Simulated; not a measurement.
# N16Be8Si8, r2SCAN: a self-consistent calculation at fixed positions

Program: an electronic-structure code (development build), plane waves with its own PAW datasets. The cell is a slab in vacuum. It was generated, and needn't be a real material.

## Input

Lengths are in Å, energies in eV and positions fractional. Keys for the starting density, mixing and convergence are left out.

```yaml
crystal:
  lattice:
    - [5.071441, 0.0, 0.0]
    - [0.172303, 5.957947, 0.0]
    - [0.0, 0.0, 24.90520411]
  atoms:
    - { symbol: "N", position: [0.079778, 0.113371, 0.45201761] }
    - { symbol: "N", position: [0.094742, 0.159724, 0.63652044] }
    - { symbol: "N", position: [0.912464, 0.861228, 0.35664625] }
    - { symbol: "N", position: [0.924818, 0.86413, 0.55330051] }
    - { symbol: "N", position: [0.430714, 0.617225, 0.34129413] }
    - { symbol: "N", position: [0.43169, 0.623907, 0.54106657] }
    - { symbol: "N", position: [0.613492, 0.393914, 0.44013042] }
    - { symbol: "N", position: [0.58682, 0.410752, 0.63903289] }
    - { symbol: Be, position: [0.110346, 0.617692, 0.37345738] }
    - { symbol: Be, position: [0.089898, 0.600198, 0.57245466] }
    - { symbol: Be, position: [0.91883, 0.373873, 0.46882698] }
    - { symbol: Be, position: [0.921778, 0.403496, 0.65870587] }
    - { symbol: Be, position: [0.427272, 0.140054, 0.46221226] }
    - { symbol: Be, position: [0.42738, 0.109175, 0.65295497] }
    - { symbol: Be, position: [0.59639, 0.881794, 0.37628762] }
    - { symbol: Be, position: [0.588658, 0.926428, 0.56027954] }
    - { symbol: "N", position: [0.075017, 0.630635, 0.44128394] }
    - { symbol: "N", position: [0.073746, 0.625138, 0.63781617] }
    - { symbol: "N", position: [0.891905, 0.342345, 0.3414899] }
    - { symbol: "N", position: [0.922344, 0.37899, 0.5386024] }
    - { symbol: "N", position: [0.382164, 0.112022, 0.34893508] }
    - { symbol: "N", position: [0.406721, 0.106069, 0.53696957] }
    - { symbol: "N", position: [0.586491, 0.834345, 0.44649144] }
    - { symbol: "N", position: [0.625784, 0.936571, 0.643776] }
    - { symbol: Si, position: [0.113363, 0.13877, 0.37252597] }
    - { symbol: Si, position: [0.063209, 0.153719, 0.57575105] }
    - { symbol: Si, position: [0.890262, 0.866037, 0.4652804] }
    - { symbol: Si, position: [0.966785, 0.886808, 0.65713537] }
    - { symbol: Si, position: [0.472043, 0.633452, 0.45859633] }
    - { symbol: Si, position: [0.427387, 0.651639, 0.65008874] }
    - { symbol: Si, position: [0.54767, 0.355485, 0.37019348] }
    - { symbol: Si, position: [0.580312, 0.385508, 0.5619115] }
kpoints:
  mp_grid: { grid: [4, 3, 1], shift: [0.5, 0.0, 0.0] }
magnetization:
  spin_polarized: false
scf:
  occupations: { method: cold, width: 0.0153 }
  lower_state_search: "off"
hamiltonian:
  pseudopotentials: { kind: paw }
  xc: r2scan
efield:
  axis: 3
  dipole_correction: true
  amplitude: 0.225
basis:
  ecutwfc: 500
```

## Result

- Free energy: -12028.0623 eV per cell, -375.8769 eV per atom (its zero depends on the PAW datasets)
- Energy extrapolated to zero smearing: -12028.0614 eV per cell
- Valence electrons: 128
- k-points at the start of the run: 6
- Spin: not polarised

Electrons near each atom are the smooth valence density's integral over a sphere (radii in Å: N 1.02, Be 1.31, Si 1.40). The spheres may overlap, only waves up to 11 Å⁻¹ are summed, and the values aren't ionic charges.

| Atom | Electrons |
|---|---|
| N 1 | 5.10 |
| N 2 | 5.45 |
| N 3 | 4.75 |
| N 4 | 4.97 |
| N 5 | 4.78 |
| N 6 | 5.09 |
| N 7 | 5.35 |
| N 8 | 5.20 |
| Be 9 | 2.84 |
| Be 10 | 3.26 |
| Be 11 | 3.23 |
| Be 12 | 2.94 |
| Be 13 | 2.46 |
| Be 14 | 3.38 |
| Be 15 | 2.95 |
| Be 16 | 3.36 |
| N 17 | 5.10 |
| N 18 | 5.37 |
| N 19 | 4.83 |
| N 20 | 5.22 |
| N 21 | 5.32 |
| N 22 | 5.07 |
| N 23 | 5.70 |
| N 24 | 5.20 |
| Si 25 | 5.48 |
| Si 26 | 5.53 |
| Si 27 | 5.11 |
| Si 28 | 4.75 |
| Si 29 | 6.27 |
| Si 30 | 4.47 |
| Si 31 | 5.04 |
| Si 32 | 4.87 |

Long-wave Fourier components of the smooth valence density, as its integral over the cell times exp(-iG·r), in electrons:

| h k l | d, Å | Re | Im |
|---|---|---|---|
| 0 0 1 | 24.905 | -98.9 | 0.69 |
| 0 0 2 | 12.453 | 34.3 | -0.93 |
| 0 0 3 | 8.302 | 18.5 | 0.76 |
| 0 0 4 | 6.226 | -29.6 | 0.04 |
| 0 1 0 | 5.958 | -0.67 | 0.40 |
| 0 1 1 | 5.794 | -0.92 | 0.45 |
| 0 1 -1 | 5.794 | 2.24 | -1.51 |
| 0 1 2 | 5.375 | -0.35 | 0.49 |
| 0 1 -2 | 5.375 | -0.92 | 1.58 |
| 1 0 0 | 5.069 | 0.85 | 1.79 |
| 0 0 5 | 4.981 | 7.27 | -1.86 |
| 1 0 1 | 4.968 | -1.08 | 0.39 |
| 1 0 -1 | 4.968 | -0.39 | -3.80 |
| 0 1 3 | 4.840 | 3.80 | -2.31 |

This state isn't known to be the ground state.
